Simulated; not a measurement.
# HfSi2, a composed functional: a self-consistent calculation at fixed positions

Program: an electronic-structure code (development build), plane waves with its own PAW datasets. The cell is a known structure type with other elements put in, then strained and with its atoms displaced. It was generated, and needn't be a real material.

## Input

Lengths are in Å, energies in eV and positions fractional. Keys for the starting density, mixing and convergence are left out.

```yaml
crystal:
  lattice:
    - [3.678662, 0.076658, 0.018328]
    - [-1.772943, 3.081654, -0.039754]
    - [0.020312, -0.039147, 3.859017]
  atoms:
    - { symbol: Hf, position: [0.996625, 0.992186, 0.010694] }
    - { symbol: Si, position: [0.330966, 0.67045, 0.494945] }
    - { symbol: Si, position: [0.658695, 0.335239, 0.496481] }
kpoints:
  mp_grid: { grid: [6, 6, 5], shift: [0.5, 0.5, 0.5] }
magnetization:
  spin_polarized: false
scf:
  occupations: { method: fermi_dirac }
  lower_state_search: "off"
hamiltonian:
  pseudopotentials: { kind: paw }
  xc: { exchange: r2scan, correlation: pbesol }
basis:
  ecutwfc: 500
```

## Result

- Free energy: -17026.8807 eV per cell, -5675.6269 eV per atom (its zero depends on the PAW datasets)
- Energy extrapolated to zero smearing: -17026.8601 eV per cell
- Valence electrons: 34
- k-points at the start of the run: 90
- Spin: not polarised

Electrons near each atom are the smooth valence density's integral over a sphere (radii in Å: Hf 1.40, Si 1.40). The spheres may overlap, only waves up to 11 Å⁻¹ are summed, and the values aren't ionic charges.

| Atom | Electrons |
|---|---|
| Hf 1 | 24.08 |
| Si 2 | 4.47 |
| Si 3 | 4.47 |

Long-wave Fourier components of the smooth valence density, as its integral over the cell times exp(-iG·r), in electrons:

| h k l | d, Å | Re | Im |
|---|---|---|---|
| 0 0 1 | 3.858 | 16.1 | -1.47 |
| 1 0 0 | 3.227 | 16.8 | 0.34 |
| 0 1 0 | 3.117 | 16.6 | 0.91 |
| 1 -1 0 | 3.110 | 16.6 | -0.57 |
| 1 0 -1 | 2.476 | 15.6 | 1.34 |
| 1 0 1 | 2.474 | 15.6 | -0.67 |
| 0 1 -1 | 2.449 | 15.3 | 1.71 |
| 1 -1 1 | 2.444 | 15.3 | -1.38 |
| 0 1 1 | 2.401 | 15.1 | -0.27 |
| 1 -1 -1 | 2.399 | 15.0 | 0.59 |
| 0 0 2 | 1.929 | 11.4 | -1.52 |
| 1 1 0 | 1.843 | 10.7 | 0.76 |
| 2 -1 0 | 1.838 | 10.7 | -0.09 |
| 1 -2 0 | 1.777 | 9.99 | -0.81 |

This state isn't known to be the ground state.
